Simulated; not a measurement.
# Li4Co2S8Sn2, a composed functional: a self-consistent calculation at fixed positions

Program: an electronic-structure code (development build), plane waves with its own PAW datasets. The cell is a crystal's, with a point defect. It was generated, and needn't be a real material.

## Input

Lengths are in Å, energies in eV and positions fractional. Keys for the starting density, mixing and convergence are left out.

```yaml
crystal:
  lattice:
    - [6.305716, 0.134281, -0.045362]
    - [0.142224, 6.569224, 0.064436]
    - [-0.055134, 0.076191, 8.043168]
  atoms:
    - { symbol: Li, position: [0.288894, 0.162832, 0.452805] }
    - { symbol: Li, position: [0.801449, 0.845129, 0.953644] }
    - { symbol: Li, position: [0.31103, 0.634251, 0.210599] }
    - { symbol: Li, position: [0.79578, 0.327875, 0.702486] }
    - { symbol: Co, position: [0.797981, 0.341914, 0.209516] }
    - { symbol: Co, position: [0.301322, 0.659516, 0.726126] }
    - { symbol: S, position: [0.296275, 0.19545, 0.961884] }
    - { symbol: Sn, position: [0.80827, 0.825423, 0.452495] }
    - { symbol: S, position: [0.427125, 0.33036, 0.192745] }
    - { symbol: S, position: [0.924474, 0.680725, 0.702127] }
    - { symbol: S, position: [0.944959, 0.176937, 0.954757] }
    - { symbol: Sn, position: [0.406824, 0.820314, 0.460951] }
    - { symbol: S, position: [0.433834, 0.81661, 0.950463] }
    - { symbol: S, position: [0.90822, 0.171262, 0.460052] }
    - { symbol: S, position: [0.432122, 0.331809, 0.710478] }
    - { symbol: S, position: [0.921235, 0.647934, 0.20224] }
kpoints:
  mp_grid: { grid: [3, 3, 3], shift: [0.0, 0.5, 0.0] }
magnetization:
  spin_polarized: false
scf:
  occupations: { method: fermi_dirac }
  lower_state_search: "off"
hamiltonian:
  pseudopotentials: { kind: paw }
  xc:
    exchange: { pbe: { weight: 1.0, kappa: 0.942, mu: 0.1105 } }
    correlation: pbe
total_charge: 2
basis:
  ecutwfc: 420
```

## Result

- Free energy: -29884.1794 eV per cell, -1867.7612 eV per atom (its zero depends on the PAW datasets)
- Energy extrapolated to zero smearing: -29883.9214 eV per cell
- Valence electrons: 120
- k-points at the start of the run: 14
- Spin: not polarised

Electrons near each atom are the smooth valence density's integral over a sphere (radii in Å: Li 1.40, Co 1.39, S 1.32, Sn 1.40). The spheres may overlap, only waves up to 11 Å⁻¹ are summed, and the values aren't ionic charges.

| Atom | Electrons |
|---|---|
| Li 1 | 2.86 |
| Li 2 | 2.87 |
| Li 3 | 3.11 |
| Li 4 | 2.96 |
| Co 5 | 16.40 |
| Co 6 | 16.51 |
| S 7 | 5.09 |
| Sn 8 | 12.50 |
| S 9 | 5.24 |
| S 10 | 5.28 |
| S 11 | 5.16 |
| Sn 12 | 12.31 |
| S 13 | 5.07 |
| S 14 | 5.26 |
| S 15 | 5.13 |
| S 16 | 5.27 |

Long-wave Fourier components of the smooth valence density, as its integral over the cell times exp(-iG·r), in electrons:

| h k l | d, Å | Re | Im |
|---|---|---|---|
| 0 0 1 | 8.041 | -12.3 | -3.25 |
| 0 1 0 | 6.564 | -8.24 | 12.4 |
| 1 0 0 | 6.301 | -3.24 | 2.86 |
| 0 1 1 | 5.135 | -25.2 | -20.7 |
| 0 1 -1 | 5.036 | 9.52 | -19.3 |
| 1 0 -1 | 4.995 | -22.8 | 5.64 |
| 1 0 1 | 4.925 | 28.2 | -9.28 |
| 1 1 0 | 4.647 | 14.4 | -6.80 |
| 1 -1 0 | 4.451 | -14.7 | 10.2 |
| 1 1 1 | 4.029 | -10.2 | 3.67 |
| 0 0 2 | 4.021 | -8.64 | -1.58 |
| 1 1 -1 | 4.018 | 13.7 | -8.03 |
| 1 -1 -1 | 3.934 | 10.2 | -9.22 |
| 1 -1 1 | 3.855 | -12.7 | -2.58 |

This state isn't known to be the ground state.
